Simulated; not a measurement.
# Ir2F6Cu2Al2S4, a composed functional: a self-consistent calculation at fixed positions

Program: an electronic-structure code (development build), plane waves with its own PAW datasets. The cell is a stack of two films. It was generated, and needn't be a real material.

## Input

Lengths are in Å, energies in eV and positions fractional. Keys for the starting density, mixing and convergence are left out.

```yaml
crystal:
  lattice:
    - [5.238901, -0.091068, 0.061473]
    - [-2.714279, 5.555732, -0.027695]
    - [0.117504, 0.005582, 10.133951]
  atoms:
    - { symbol: Ir, position: [0.472011, 0.924524, 0.242315], spin: 1.0 }
    - { symbol: Ir, position: [0.792444, 0.565505, 0.063657], spin: 1.0 }
    - { symbol: F, position: [0.006791, 0.699636, 0.205802] }
    - { symbol: F, position: [0.479946, 0.61381, 0.32455] }
    - { symbol: F, position: [0.551085, 0.794869, 0.090723] }
    - { symbol: F, position: [0.926298, 0.161973, 0.26928] }
    - { symbol: F, position: [0.45188, 0.228666, 0.149181] }
    - { symbol: F, position: [0.996549, 0.324659, 0.032109] }
    - { symbol: Cu, position: [0.294438, 0.080753, 0.925746], spin: 1.0 }
    - { symbol: Cu, position: [0.009117, 0.477096, 0.785533], spin: 1.0 }
    - { symbol: Al, position: [0.744503, 0.904035, 0.647014] }
    - { symbol: Al, position: [0.413525, 0.288743, 0.50122] }
    - { symbol: S, position: [0.322846, 0.574616, 0.575912] }
    - { symbol: S, position: [0.62243, 0.174531, 0.713036] }
    - { symbol: S, position: [0.90507, 0.79274, 0.854185] }
    - { symbol: S, position: [0.986222, 0.987704, 0.452598] }
kpoints:
  mp_grid: { grid: [4, 3, 2], shift: [0.5, 0.5, 0.0] }
magnetization:
  spin_polarized: true
scf:
  occupations: { method: cold, width: 0.1432 }
hamiltonian:
  pseudopotentials: { kind: paw }
  xc: { exchange: { pbe: 0.38, rpw86: 0.62 }, correlation: pbe }
basis:
  ecutwfc: 420
```

## Result

- Free energy: -46850.6818 eV per cell, -2928.1676 eV per atom (its zero depends on the PAW datasets)
- Energy extrapolated to zero smearing: -46850.6866 eV per cell
- Valence electrons: 144
- k-points at the start of the run: 12
- Spin: collinear
- Total spin moment of the cell: about 1.4 μB

Electrons near each atom are the smooth valence density's integral over a sphere (radii in Å: Ir 1.40, F 0.96, Cu 1.40, Al 1.40, S 1.32). The spheres may overlap, only waves up to 11 Å⁻¹ are summed, and the values aren't ionic charges. The spin moments are the program's own, from other spheres that don't overlap.

| Atom | Electrons | Spin moment, μB |
|---|---|---|
| Ir 1 | 15.74 | 0.04 |
| Ir 2 | 15.87 | 0.47 |
| F 3 | 6.78 | 0.07 |
| F 4 | 6.63 | 0.01 |
| F 5 | 6.72 | 0.00 |
| F 6 | 6.59 | 0.00 |
| F 7 | 6.63 | 0.07 |
| F 8 | 6.57 | 0.01 |
| Cu 9 | 18.24 | 0.07 |
| Cu 10 | 18.46 | 0.04 |
| Al 11 | 2.40 | 0.01 |
| Al 12 | 2.10 | 0.00 |
| S 13 | 5.41 | 0.01 |
| S 14 | 5.48 | 0.02 |
| S 15 | 5.45 | 0.04 |
| S 16 | 5.33 | 0.00 |

Long-wave Fourier components of the smooth valence density, as its integral over the cell times exp(-iG·r), in electrons:

| h k l | d, Å | Re | Im |
|---|---|---|---|
| 0 0 1 | 10.132 | 38.3 | -13.3 |
| 0 1 0 | 5.508 | -1.40 | 2.22 |
| 0 0 2 | 5.066 | -15.9 | -1.66 |
| 0 1 1 | 4.842 | 12.6 | -18.4 |
| 0 1 -1 | 4.835 | -16.1 | 9.91 |
| 1 -1 0 | 4.793 | -17.3 | -10.7 |
| 1 0 0 | 4.666 | 4.55 | -2.17 |
| 1 -1 1 | 4.368 | 1.81 | -34.6 |
| 1 -1 -1 | 4.299 | -14.0 | -19.8 |
| 1 0 1 | 4.274 | 13.2 | 24.5 |
| 1 0 -1 | 4.204 | -3.25 | -22.3 |
| 0 1 2 | 3.732 | 8.96 | 6.70 |
| 0 1 -2 | 3.725 | -3.35 | -17.1 |
| 1 -1 2 | 3.518 | 31.2 | -9.03 |

This state isn't known to be the ground state.
